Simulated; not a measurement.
# BePd, ωPBEh: a self-consistent calculation at fixed positions

Program: an electronic-structure code (development build), plane waves with its own PAW datasets. The cell is strained, with displaced atoms. It was generated, and needn't be a real material.

## Input

Lengths are in Å, energies in eV and positions fractional. Keys for the starting density, mixing and convergence are left out.

```yaml
crystal:
  lattice:
    - [2.660414, -0.002639, 0.008088]
    - [-0.002639, 2.763231, -0.008096]
    - [0.008088, -0.008096, 2.810845]
  atoms:
    - { symbol: Be, position: [0.988372, 0.00688, 0.9535] }
    - { symbol: Pd, position: [0.499602, 0.519769, 0.48652], spin: 1.0 }
kpoints:
  mp_grid: { grid: [4, 4, 4], shift: [0, 0, 0] }
magnetization:
  spin_polarized: true
scf:
  occupations: { method: fermi_dirac }
hamiltonian:
  pseudopotentials: { kind: paw }
  xc: wpbeh
basis:
  ecutwfc: 420
```

## Result

The hybrid ran on the mesh above. Its free energy and density were then corrected to a 7×6×6 mesh, by adding the change that a PBE run showed between the two meshes.

- Free energy: -7067.0133 eV per cell, -3533.5066 eV per atom (its zero depends on the PAW datasets)
- Valence electrons: 20
- k-points at the start of the run: 36
- Spin: collinear
- Total spin moment of the cell: about 0.1 μB

Electrons near each atom are the smooth valence density's integral over a sphere (radii in Å: Be 1.31, Pd 1.40). The spheres may overlap, only waves up to 11 Å⁻¹ are summed, and the values aren't ionic charges. The spin moments are the program's own, from other spheres that don't overlap.

| Atom | Electrons | Spin moment, μB |
|---|---|---|
| Be 1 | 2.45 | 0.01 |
| Pd 2 | 17.80 | 0.05 |

Long-wave Fourier components of the smooth valence density, as its integral over the cell times exp(-iG·r), in electrons:

| h k l | d, Å | Re | Im |
|---|---|---|---|
| 0 0 1 | 2.811 | -10.5 | -0.77 |
| 0 1 0 | 2.763 | -10.3 | 1.34 |
| 1 0 0 | 2.660 | -10.1 | 0.01 |
| 0 1 -1 | 1.976 | 7.09 | -1.51 |
| 0 1 1 | 1.965 | 7.17 | -0.27 |
| 1 0 1 | 1.938 | 6.98 | 0.62 |
| 1 0 -1 | 1.927 | 6.92 | -0.57 |
| 1 -1 0 | 1.918 | 6.85 | 0.87 |
| 1 1 0 | 1.915 | 6.83 | -0.83 |
| 1 -1 1 | 1.591 | -4.80 | -1.04 |
| 1 1 1 | 1.583 | -4.85 | 0.16 |
| 1 1 -1 | 1.582 | -4.75 | 1.00 |
| 1 -1 -1 | 1.578 | -4.83 | -0.19 |
| 0 0 2 | 1.405 | 3.40 | 0.56 |

This state isn't known to be the ground state.
